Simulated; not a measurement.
# F6NaCoRb2, a composed functional: a self-consistent calculation at fixed positions

Program: an electronic-structure code (development build), plane waves with its own PAW datasets. The cell is a known structure type with other elements put in, at an estimated volume. It was generated, and needn't be a real material.

## Input

Lengths are in Å, energies in eV and positions fractional. Keys for the starting density, mixing and convergence are left out.

```yaml
crystal:
  lattice:
    - [0.0, 4.17856681, 4.17856681]
    - [4.17856681, 0.0, 4.17856681]
    - [4.17856681, 4.17856681, 0.0]
  atoms:
    - { symbol: F, position: [0.77, 0.23, 0.23] }
    - { symbol: F, position: [0.23, 0.77, 0.23] }
    - { symbol: F, position: [0.23, 0.77, 0.77] }
    - { symbol: F, position: [0.77, 0.23, 0.77] }
    - { symbol: F, position: [0.23, 0.23, 0.77] }
    - { symbol: F, position: [0.77, 0.77, 0.23] }
    - { symbol: Na, position: [0.5, 0.5, 0.5] }
    - { symbol: Co, position: [0.0, 0.0, 0.0] }
    - { symbol: Rb, position: [0.25, 0.25, 0.25] }
    - { symbol: Rb, position: [0.75, 0.75, 0.75] }
kpoints:
  mp_grid: { grid: [4, 4, 4], shift: [0.0, 0.0, 0.0] }
magnetization:
  spin_polarized: false
scf:
  occupations: { method: fermi_dirac }
  lower_state_search: "off"
hamiltonian:
  pseudopotentials: { kind: paw }
  xc: { exchange: rpw86, correlation: none }
basis:
  ecutwfc: 420
```

## Result

- Free energy: -17960.8379 eV per cell, -1796.0838 eV per atom (its zero depends on the PAW datasets)
- Energy extrapolated to zero smearing: -17960.8372 eV per cell
- Valence electrons: 86
- k-points at the start of the run: 8
- Spin: not polarised

Electrons near each atom are the smooth valence density's integral over a sphere (radii in Å: F 0.96, Na 1.40, Co 1.39, Rb 1.40). The spheres may overlap, only waves up to 11 Å⁻¹ are summed, and the values aren't ionic charges.

| Atom | Electrons |
|---|---|
| F 1 | 6.69 |
| F 2 | 6.69 |
| F 3 | 6.69 |
| F 4 | 6.69 |
| F 5 | 6.69 |
| F 6 | 6.69 |
| Na 7 | 8.48 |
| Co 8 | 17.26 |
| Rb 9 | 7.44 |
| Rb 10 | 7.44 |

Long-wave Fourier components of the smooth valence density, as its integral over the cell times exp(-iG·r), in electrons:

| h k l | d, Å | Re | Im |
|---|---|---|---|
| 0 0 1 | 4.825 | 11.7 | 0.00 |
| 0 1 0 | 4.825 | 11.7 | 0.00 |
| 1 0 0 | 4.825 | 11.7 | 0.00 |
| 1 1 1 | 4.825 | 11.7 | 0.00 |
| 0 1 1 | 4.179 | 22.7 | 0.00 |
| 1 0 1 | 4.179 | 22.7 | 0.00 |
| 1 1 0 | 4.179 | 22.7 | 0.00 |
| 0 1 -1 | 2.955 | 16.7 | 0.00 |
| 1 0 -1 | 2.955 | 16.7 | 0.00 |
| 1 1 2 | 2.955 | 16.7 | 0.00 |
| 1 2 1 | 2.955 | 16.7 | 0.00 |
| 1 -1 0 | 2.955 | 16.7 | 0.00 |
| 2 1 1 | 2.955 | 16.7 | 0.00 |
| 0 1 2 | 2.520 | 3.91 | 0.00 |

This state isn't known to be the ground state.
